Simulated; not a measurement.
# P8Be4, PBE: a self-consistent calculation at fixed positions

Program: an electronic-structure code (development build), plane waves with its own PAW datasets. The cell is a known structure type with other elements put in, at an estimated volume. It was generated, and needn't be a real material.

## Input

Lengths are in Å, energies in eV and positions fractional. Keys for the starting density, mixing and convergence are left out.

```yaml
crystal:
  lattice:
    - [5.418484, 0.0, 0.0]
    - [0.0, 5.416531, 0.0]
    - [-2.290776, 0.0, 4.978211]
  atoms:
    - { symbol: P, position: [0.3383, 0.37213, 0.18196] }
    - { symbol: P, position: [0.6617, 0.87213, 0.31804] }
    - { symbol: P, position: [0.6617, 0.62787, 0.81804] }
    - { symbol: P, position: [0.3383, 0.12787, 0.68196] }
    - { symbol: Be, position: [0.27079, 0.00124, 0.28585] }
    - { symbol: Be, position: [0.72921, 0.50124, 0.21415] }
    - { symbol: Be, position: [0.72921, 0.99876, 0.71415] }
    - { symbol: Be, position: [0.27079, 0.49876, 0.78585] }
    - { symbol: P, position: [0.15899, 0.62666, 0.36478] }
    - { symbol: P, position: [0.84101, 0.12666, 0.13522] }
    - { symbol: P, position: [0.84101, 0.37334, 0.63522] }
    - { symbol: P, position: [0.15899, 0.87334, 0.86478] }
kpoints:
  mp_grid: { grid: [4, 4, 4], shift: [0.5, 0.0, 0.5] }
magnetization:
  spin_polarized: false
scf:
  occupations: { method: fermi_dirac, width: 0.0627 }
  lower_state_search: "off"
hamiltonian:
  pseudopotentials: { kind: paw }
  xc: pbe
basis:
  ecutwfc: 420
```

## Result

- Free energy: -6414.1272 eV per cell, -534.5106 eV per atom (its zero depends on the PAW datasets)
- Energy extrapolated to zero smearing: -6414.0970 eV per cell
- Valence electrons: 48
- k-points at the start of the run: 24
- Spin: not polarised

Electrons near each atom are the smooth valence density's integral over a sphere (radii in Å: P 1.39, Be 1.31). The spheres may overlap, only waves up to 11 Å⁻¹ are summed, and the values aren't ionic charges.

| Atom | Electrons |
|---|---|
| P 1 | 4.83 |
| P 2 | 4.83 |
| P 3 | 4.83 |
| P 4 | 4.83 |
| Be 5 | 2.71 |
| Be 6 | 2.71 |
| Be 7 | 2.71 |
| Be 8 | 2.71 |
| P 9 | 4.76 |
| P 10 | 4.76 |
| P 11 | 4.76 |
| P 12 | 4.76 |

Long-wave Fourier components of the smooth valence density, as its integral over the cell times exp(-iG·r), in electrons:

| h k l | d, Å | Re | Im |
|---|---|---|---|
| 1 0 0 | 4.922 | -0.51 | 0.00 |
| 0 1 1 | 3.665 | 0.88 | 0.00 |
| 0 1 -1 | 3.665 | 0.88 | 0.00 |
| 1 1 0 | 3.643 | -0.15 | 0.00 |
| 1 -1 0 | 3.643 | 0.15 | 0.00 |
| 1 1 -1 | 3.501 | -1.91 | 0.00 |
| 1 -1 -1 | 3.501 | -1.91 | 0.00 |
| 1 0 -2 | 2.727 | -0.13 | 0.00 |
| 0 2 0 | 2.708 | 1.57 | 0.00 |
| 1 1 1 | 2.583 | 5.10 | 0.00 |
| 1 -1 1 | 2.583 | 5.10 | 0.00 |
| 0 0 2 | 2.489 | -4.70 | 0.00 |
| 2 0 0 | 2.461 | -4.91 | 0.00 |
| 1 1 -2 | 2.436 | 1.67 | 0.00 |

This state isn't known to be the ground state.
